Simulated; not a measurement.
# Rh6CaAs4, a composed functional: a self-consistent calculation at fixed positions

Program: an electronic-structure code (development build), plane waves with its own PAW datasets. The cell is strained, with displaced atoms. It was generated, and needn't be a real material.

## Input

Lengths are in Å, energies in eV and positions fractional. Keys for the starting density, mixing and convergence are left out.

```yaml
crystal:
  lattice:
    - [7.228833, -0.025535, -0.062925]
    - [-3.63653, 6.222816, 0.012722]
    - [-0.032813, -0.011284, 3.813628]
  atoms:
    - { symbol: Rh, position: [0.547076, 0.46209, 0.958097] }
    - { symbol: Rh, position: [0.916204, 0.449097, 0.022154] }
    - { symbol: Rh, position: [0.533995, 0.076676, 0.042226] }
    - { symbol: Ca, position: [0.992886, 0.002089, 0.990069] }
    - { symbol: As, position: [0.822467, 0.191982, 0.48908] }
    - { symbol: As, position: [0.372952, 0.161332, 0.471286] }
    - { symbol: As, position: [0.84099, 0.645072, 0.580725] }
    - { symbol: As, position: [0.324557, 0.66869, 0.998102] }
    - { symbol: Rh, position: [0.231496, 0.805192, 0.531855] }
    - { symbol: Rh, position: [0.604812, 0.795092, 0.511875] }
    - { symbol: Rh, position: [0.155544, 0.360603, 0.484725] }
kpoints:
  mp_grid: { grid: [3, 3, 5], shift: [0.0, 0.5, 0.5] }
magnetization:
  spin_polarized: false
scf:
  occupations: { method: fermi_dirac }
  lower_state_search: "off"
hamiltonian:
  pseudopotentials: { kind: paw }
  xc: { exchange: { slater: 0.16, rpw86: 0.84 }, correlation: lyp }
basis:
  ecutwfc: 420
```

## Result

- Free energy: -59735.4581 eV per cell, -5430.4962 eV per atom (its zero depends on the PAW datasets)
- Energy extrapolated to zero smearing: -59735.3705 eV per cell
- Valence electrons: 172
- k-points at the start of the run: 23
- Spin: not polarised

Electrons near each atom are the smooth valence density's integral over a sphere (radii in Å: Rh 1.40, Ca 1.40, As 1.40). The spheres may overlap, only waves up to 11 Å⁻¹ are summed, and the values aren't ionic charges.

| Atom | Electrons |
|---|---|
| Rh 1 | 16.35 |
| Rh 2 | 16.54 |
| Rh 3 | 16.59 |
| Ca 4 | 8.67 |
| As 5 | 14.99 |
| As 6 | 14.66 |
| As 7 | 14.54 |
| As 8 | 14.62 |
| Rh 9 | 16.78 |
| Rh 10 | 16.46 |
| Rh 11 | 16.69 |

Long-wave Fourier components of the smooth valence density, as its integral over the cell times exp(-iG·r), in electrons:

| h k l | d, Å | Re | Im |
|---|---|---|---|
| 1 -1 0 | 6.267 | -20.7 | 2.80 |
| 1 0 0 | 6.228 | -11.8 | -0.91 |
| 0 1 0 | 6.210 | -10.4 | 0.03 |
| 0 0 1 | 3.813 | -15.3 | 3.78 |
| 2 -1 0 | 3.614 | -2.62 | 11.2 |
| 1 -2 0 | 3.603 | -6.25 | -1.55 |
| 1 1 0 | 3.581 | -8.80 | -9.79 |
| 1 0 -1 | 3.278 | -7.95 | 4.15 |
| 1 -1 -1 | 3.275 | -13.0 | -14.4 |
| 0 1 -1 | 3.258 | -2.80 | 2.90 |
| 0 1 1 | 3.241 | -25.7 | -9.92 |
| 1 -1 1 | 3.240 | -2.78 | -0.12 |
| 1 0 1 | 3.226 | -14.9 | 7.63 |
| 2 -2 0 | 3.133 | -1.84 | -7.52 |

This state isn't known to be the ground state.
